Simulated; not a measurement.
# Pr2Pd2K2O6, a composed functional: a self-consistent calculation at fixed positions

Program: an electronic-structure code (development build), plane waves with its own PAW datasets. The cell is strained, with displaced atoms. It was generated, and needn't be a real material.

## Input

Lengths are in Å, energies in eV and positions fractional. Keys for the starting density, mixing and convergence are left out.

```yaml
crystal:
  lattice:
    - [-0.069971, 3.979046, -0.037647]
    - [6.708122, -2.106761, 0.057328]
    - [1.902304, 0.033671, -6.767237]
  atoms:
    - { symbol: Pr, position: [0.571133, 0.255711, 0.908068] }
    - { symbol: Pr, position: [0.324761, 0.691736, 0.065728] }
    - { symbol: Pd, position: [0.030258, 0.998189, 0.233974] }
    - { symbol: Pd, position: [0.025183, 0.985573, 0.787895] }
    - { symbol: K, position: [0.388316, 0.670173, 0.554604] }
    - { symbol: K, position: [0.608397, 0.309622, 0.418491] }
    - { symbol: O, position: [0.838602, 0.641839, 0.882417] }
    - { symbol: O, position: [0.202052, 0.346699, 0.146263] }
    - { symbol: O, position: [0.427768, 0.976991, 0.768828] }
    - { symbol: O, position: [0.511996, 0.039037, 0.17777] }
    - { symbol: O, position: [0.114128, 0.280648, 0.739964] }
    - { symbol: O, position: [0.85626, 0.664727, 0.263571] }
kpoints:
  mp_grid: { grid: [5, 3, 3], shift: [0.5, 0.5, 0.5] }
magnetization:
  spin_polarized: false
scf:
  occupations: { method: fermi_dirac }
  lower_state_search: "off"
hamiltonian:
  pseudopotentials: { kind: paw }
  xc: { exchange: r2scan, correlation: pbesol }
basis:
  ecutwfc: 500
```

## Result

- Free energy: -34421.3883 eV per cell, -2868.4490 eV per atom (its zero depends on the PAW datasets)
- Energy extrapolated to zero smearing: -34421.1462 eV per cell
- Valence electrons: 116
- k-points at the start of the run: 23
- Spin: not polarised

Electrons near each atom are the smooth valence density's integral over a sphere (radii in Å: Pr 1.40, Pd 1.40, K 1.40, O 0.95). The spheres may overlap, only waves up to 11 Å⁻¹ are summed, and the values aren't ionic charges.

| Atom | Electrons |
|---|---|
| Pr 1 | 10.70 |
| Pr 2 | 10.50 |
| Pd 3 | 17.57 |
| Pd 4 | 18.51 |
| K 5 | 7.89 |
| K 6 | 7.98 |
| O 7 | 5.67 |
| O 8 | 5.66 |
| O 9 | 6.04 |
| O 10 | 5.84 |
| O 11 | 5.79 |
| O 12 | 5.69 |

Long-wave Fourier components of the smooth valence density, as its integral over the cell times exp(-iG·r), in electrons:

| h k l | d, Å | Re | Im |
|---|---|---|---|
| 0 0 1 | 6.777 | 20.3 | -0.29 |
| 0 1 0 | 6.431 | 22.0 | -1.00 |
| 0 1 1 | 5.441 | 9.98 | 3.79 |
| 0 1 -1 | 4.147 | 2.54 | -2.91 |
| 1 -1 0 | 3.842 | 14.9 | -10.9 |
| 1 0 0 | 3.758 | 9.02 | -9.78 |
| 1 -1 -1 | 3.433 | 1.18 | -2.95 |
| 1 0 1 | 3.429 | 5.63 | -3.76 |
| 0 1 2 | 3.392 | -24.4 | 4.93 |
| 0 0 2 | 3.389 | -27.3 | 3.40 |
| 0 2 1 | 3.259 | -0.99 | -4.95 |
| 1 -1 1 | 3.258 | -0.11 | -4.08 |
| 0 2 0 | 3.215 | 6.13 | -5.50 |
| 1 0 -1 | 3.161 | 2.36 | -2.78 |

This state isn't known to be the ground state.
